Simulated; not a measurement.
# Ho2Si4Pt4, a composed functional: a self-consistent calculation at fixed positions

Program: an electronic-structure code (development build), plane waves with its own PAW datasets. The cell is strained, with displaced atoms. It was generated, and needn't be a real material.

## Input

Lengths are in Å, energies in eV and positions fractional. Keys for the starting density, mixing and convergence are left out.

```yaml
crystal:
  lattice:
    - [-2.020235, 6.186709, 4.794575]
    - [4.034421, -0.023976, 0.027791]
    - [1.972284, 2.032928, -4.777713]
  atoms:
    - { symbol: Ho, position: [0.999278, 0.010204, 0.994296] }
    - { symbol: Ho, position: [0.501948, 0.996426, 0.509481] }
    - { symbol: Si, position: [0.187889, 0.367053, 0.434764] }
    - { symbol: Si, position: [0.687735, 0.368512, 0.935375] }
    - { symbol: Si, position: [0.31149, 0.624173, 0.062366] }
    - { symbol: Si, position: [0.810591, 0.634934, 0.556317] }
    - { symbol: Pt, position: [0.381222, 0.248293, 0.87883] }
    - { symbol: Pt, position: [0.878699, 0.243931, 0.379532] }
    - { symbol: Pt, position: [0.124054, 0.746298, 0.625752] }
    - { symbol: Pt, position: [0.617542, 0.745577, 0.1213] }
kpoints:
  mp_grid: { grid: [3, 5, 4], shift: [0.0, 0.5, 0.0] }
magnetization:
  spin_polarized: false
scf:
  occupations: { method: gaussian, width: 0.0182 }
  lower_state_search: "off"
hamiltonian:
  pseudopotentials: { kind: paw }
  xc:
    exchange: { pbe: { weight: 1.0, kappa: 0.967, mu: 0.1871 } }
    correlation: pbe
basis:
  ecutwfc: 420
```

## Result

- Free energy: -74991.9344 eV per cell, -7499.1934 eV per atom (its zero depends on the PAW datasets)
- Energy extrapolated to zero smearing: -74991.9260 eV per cell
- Valence electrons: 130
- k-points at the start of the run: 31
- Spin: not polarised

Electrons near each atom are the smooth valence density's integral over a sphere (radii in Å: Ho 1.40, Si 1.40, Pt 1.40). The spheres may overlap, only waves up to 11 Å⁻¹ are summed, and the values aren't ionic charges.

| Atom | Electrons |
|---|---|
| Ho 1 | 19.02 |
| Ho 2 | 19.03 |
| Si 3 | 4.12 |
| Si 4 | 4.14 |
| Si 5 | 4.20 |
| Si 6 | 4.17 |
| Pt 7 | 17.47 |
| Pt 8 | 17.46 |
| Pt 9 | 17.45 |
| Pt 10 | 17.47 |

Long-wave Fourier components of the smooth valence density, as its integral over the cell times exp(-iG·r), in electrons:

| h k l | d, Å | Re | Im |
|---|---|---|---|
| 1 0 0 | 7.566 | -0.66 | 0.03 |
| 0 0 1 | 5.036 | 0.23 | 1.92 |
| 1 0 -1 | 4.795 | -23.8 | -0.08 |
| 2 0 0 | 3.783 | 29.0 | -0.28 |
| 1 0 1 | 3.772 | 23.6 | -0.59 |
| 0 1 0 | 3.737 | 26.1 | -0.69 |
| 1 -1 -1 | 3.700 | 25.1 | 1.03 |
| 1 -1 0 | 3.582 | -0.12 | 2.04 |
| 0 1 1 | 3.533 | -0.57 | 0.19 |
| 2 0 -1 | 3.482 | 0.74 | -0.82 |
| 1 1 0 | 3.159 | 0.69 | -0.92 |
| 2 -1 -1 | 3.148 | 0.50 | -0.01 |
| 2 -1 0 | 2.896 | -11.7 | 1.61 |
| 1 1 1 | 2.862 | -11.6 | -1.43 |

This state isn't known to be the ground state.
